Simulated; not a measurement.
# Eu2N2, PBE: a self-consistent calculation at fixed positions

Program: an electronic-structure code (development build), plane waves with its own PAW datasets. The cell is strained, with displaced atoms. It was generated, and needn't be a real material.

## Input

Lengths are in Å, energies in eV and positions fractional. Keys for the starting density, mixing and convergence are left out.

```yaml
crystal:
  lattice:
    - [-2.40628, 4.880911, 2.42878]
    - [2.387058, -0.01253, 2.43462]
    - [2.415235, 2.465287, -0.040707]
  atoms:
    - { symbol: Eu, position: [0.991899, 0.010764, 0.019317] }
    - { symbol: Eu, position: [0.49322, 0.505851, 0.008915] }
    - { symbol: "N", position: [0.250957, 0.762141, 0.48215] }
    - { symbol: "N", position: [0.744542, 0.25027, 0.51661] }
kpoints:
  mp_grid: { grid: [3, 6, 6], shift: [0.0, 0.0, 0.0] }
magnetization:
  spin_polarized: false
scf:
  occupations: { method: fermi_dirac }
  lower_state_search: "off"
hamiltonian:
  pseudopotentials: { kind: paw }
  xc: pbe
basis:
  ecutwfc: 420
```

## Result

- Free energy: -18293.3781 eV per cell, -4573.3445 eV per atom (its zero depends on the PAW datasets)
- Energy extrapolated to zero smearing: -18292.6986 eV per cell
- Valence electrons: 44
- k-points at the start of the run: 56
- Spin: not polarised

Electrons near each atom are the smooth valence density's integral over a sphere (radii in Å: Eu 1.40, N 1.02). The spheres may overlap, only waves up to 11 Å⁻¹ are summed, and the values aren't ionic charges.

| Atom | Electrons |
|---|---|
| Eu 1 | 14.94 |
| Eu 2 | 14.97 |
| N 3 | 4.81 |
| N 4 | 4.81 |

Long-wave Fourier components of the smooth valence density, as its integral over the cell times exp(-iG·r), in electrons:

| h k l | d, Å | Re | Im |
|---|---|---|---|
| 1 0 0 | 5.612 | -0.20 | 0.11 |
| 1 0 1 | 2.981 | -0.65 | -0.56 |
| 0 1 0 | 2.953 | 0.25 | -0.30 |
| 0 1 1 | 2.901 | 0.37 | -0.91 |
| 0 0 1 | 2.854 | 11.6 | -1.65 |
| 1 -1 0 | 2.810 | 11.4 | 1.43 |
| 2 0 0 | 2.806 | 11.4 | 1.50 |
| 1 1 1 | 2.791 | 11.3 | -1.55 |
| 2 0 1 | 2.456 | 21.2 | 0.26 |
| 1 1 0 | 2.453 | 21.2 | -0.23 |
| 1 -1 -1 | 2.406 | 20.4 | 3.07 |
| 1 0 -1 | 2.256 | 0.58 | 0.52 |
| 2 1 1 | 2.228 | -0.17 | -0.55 |
| 2 -1 0 | 2.224 | -0.03 | 0.32 |

This state isn't known to be the ground state.
